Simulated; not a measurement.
# Se6Al4, r2SCAN: a self-consistent calculation at fixed positions

Program: an electronic-structure code (development build), plane waves with its own PAW datasets. The cell is strained, with displaced atoms. It was generated, and needn't be a real material.

## Input

Lengths are in Å, energies in eV and positions fractional. Keys for the starting density, mixing and convergence are left out.

```yaml
crystal:
  lattice:
    - [0.064419, 6.512416, -0.048105]
    - [5.578142, -3.200308, 0.068162]
    - [3.584996, 0.080994, -6.099445]
  atoms:
    - { symbol: Se, position: [0.764589, 0.361548, 0.97556] }
    - { symbol: Se, position: [0.574162, 0.329707, 0.516056] }
    - { symbol: Se, position: [0.092142, 0.025496, 0.980313] }
    - { symbol: Se, position: [0.929529, 0.02361, 0.51015] }
    - { symbol: Se, position: [0.42813, 0.684531, 0.976807] }
    - { symbol: Se, position: [0.247903, 0.686571, 0.485927] }
    - { symbol: Al, position: [0.472038, 0.114342, 0.880126] }
    - { symbol: Al, position: [0.640563, 0.062538, 0.397197] }
    - { symbol: Al, position: [0.14028, 0.40567, 0.865332] }
    - { symbol: Al, position: [0.289232, 0.410491, 0.390128] }
kpoints:
  mp_grid: { grid: [4, 4, 3], shift: [0.0, 0.5, 0.0] }
magnetization:
  spin_polarized: false
scf:
  occupations: { method: cold, width: 0.1136 }
  lower_state_search: "off"
hamiltonian:
  pseudopotentials: { kind: paw }
  xc: r2scan
basis:
  ecutwfc: 500
```

## Result

- Free energy: -35038.2311 eV per cell, -3503.8231 eV per atom (its zero depends on the PAW datasets)
- Energy extrapolated to zero smearing: -35038.2311 eV per cell
- Valence electrons: 108
- k-points at the start of the run: 24
- Spin: not polarised

Electrons near each atom are the smooth valence density's integral over a sphere (radii in Å: Se 1.40, Al 1.40). The spheres may overlap, only waves up to 11 Å⁻¹ are summed, and the values aren't ionic charges.

| Atom | Electrons |
|---|---|
| Se 1 | 15.36 |
| Se 2 | 15.43 |
| Se 3 | 15.42 |
| Se 4 | 15.39 |
| Se 5 | 15.30 |
| Se 6 | 15.40 |
| Al 7 | 2.77 |
| Al 8 | 2.46 |
| Al 9 | 2.77 |
| Al 10 | 2.57 |

Long-wave Fourier components of the smooth valence density, as the integral over the cell of the density times exp(-iG·r), in electrons:

| h k l | d, Å | Re | Im |
|---|---|---|---|
| 0 0 1 | 6.127 | -0.53 | 7.59 |
| 1 0 0 | 5.434 | -1.11 | -3.50 |
| 1 -1 0 | 5.385 | -1.37 | 1.67 |
| 0 1 1 | 5.313 | 0.46 | 1.13 |
| 0 1 0 | 4.859 | 1.06 | -4.72 |
| 1 0 1 | 4.824 | -1.07 | 0.71 |
| 1 -1 -1 | 4.710 | -0.91 | -1.11 |
| 1 -1 1 | 3.600 | 2.65 | 1.40 |
| 1 0 -1 | 3.579 | 2.07 | 1.49 |
| 0 1 2 | 3.497 | -1.35 | -3.43 |
| 1 1 1 | 3.270 | -3.21 | -34.7 |
| 2 -1 0 | 3.256 | 33.6 | 1.16 |
| 1 -2 -1 | 3.213 | 5.15 | -38.2 |
| 0 1 -1 | 3.122 | -4.28 | 0.84 |

This state isn't known to be the ground state.
